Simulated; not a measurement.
# TmSi2Ru2, PBE +U: a self-consistent calculation at fixed positions

Program: an electronic-structure code (development build), plane waves with its own PAW datasets. The cell is strained, with displaced atoms. It was generated, and needn't be a real material.

## Input

Lengths are in Å, energies in eV and positions fractional. Keys for the starting density, mixing and convergence are left out.

```yaml
crystal:
  lattice:
    - [-0.008223, 4.191676, -0.036698]
    - [4.132701, -0.008223, -0.037534]
    - [2.105136, 2.133668, -4.883916]
  atoms:
    - { symbol: Tm, position: [0.976875, 0.960986, 0.035991], spin: 2.0 }
    - { symbol: Si, position: [0.408406, 0.394335, 0.227558], spin: 0.0 }
    - { symbol: Si, position: [0.644001, 0.603731, 0.754826], spin: 0.0 }
    - { symbol: Ru, position: [0.750613, 0.268594, 0.502438], spin: 2.0 }
    - { symbol: Ru, position: [0.224302, 0.737145, 0.524122], spin: 2.0 }
kpoints:
  mp_grid: { grid: [5, 5, 4], shift: [0.5, 0.0, 0.0] }
magnetization:
  spin_polarized: true
scf:
  occupations: { method: fermi_dirac, width: 0.077 }
hamiltonian:
  pseudopotentials: { kind: paw }
  xc: pbe
  hubbard:
    projectors: atomic
    sites:
      - { species: Ru, l: d, u_eff: 1.28 }
      - { species: Tm, l: f, u_eff: 6.52 }
basis:
  ecutwfc: 420
```

## Result

- Free energy: -25941.2261 eV per cell, -5188.2452 eV per atom (its zero depends on the PAW datasets)
- Energy extrapolated to zero smearing: -25941.1816 eV per cell
- Valence electrons: 63
- k-points at the start of the run: 51
- Spin: collinear
- Total spin moment of the cell: about 1.9 μB

Electrons near each atom are the smooth valence density's integral over a sphere (radii in Å: Tm 1.40, Si 1.40, Ru 1.40). The spheres may overlap, only waves up to 11 Å⁻¹ are summed, and the values aren't ionic charges. The spin moments are the program's own, from other spheres that don't overlap.

| Atom | Electrons | Spin moment, μB |
|---|---|---|
| Tm 1 | 20.71 | 1.86 |
| Si 2 | 3.77 | 0.00 |
| Si 3 | 4.12 | 0.00 |
| Ru 4 | 15.38 | 0.01 |
| Ru 5 | 15.40 | 0.01 |

Long-wave Fourier components of the smooth valence density, as the integral over the cell of the density times exp(-iG·r), in electrons:

| h k l | d, Å | Re | Im |
|---|---|---|---|
| 0 0 1 | 4.846 | -6.89 | -2.11 |
| 1 0 1 | 3.872 | 14.6 | -1.13 |
| 0 1 1 | 3.826 | 15.9 | 0.12 |
| 1 0 0 | 3.823 | 16.7 | 3.17 |
| 0 1 0 | 3.777 | 11.8 | 4.30 |
| 1 -1 0 | 2.949 | -1.61 | -3.81 |
| 1 1 1 | 2.936 | -1.68 | 2.73 |
| 1 0 2 | 2.580 | 13.4 | -4.25 |
| 0 1 2 | 2.567 | 15.2 | -2.91 |
| 1 1 2 | 2.540 | 30.1 | -2.55 |
| 1 0 -1 | 2.537 | 11.3 | 4.51 |
| 0 1 -1 | 2.523 | 15.7 | 6.46 |
| 1 -1 -1 | 2.520 | 29.6 | 4.65 |
| 1 -1 1 | 2.518 | 29.4 | -4.20 |

A later search on this cell and these settings reached a lower state, so the state above isn't the ground state. An open f shell has many self-consistent states, and a run often ends in a higher one.
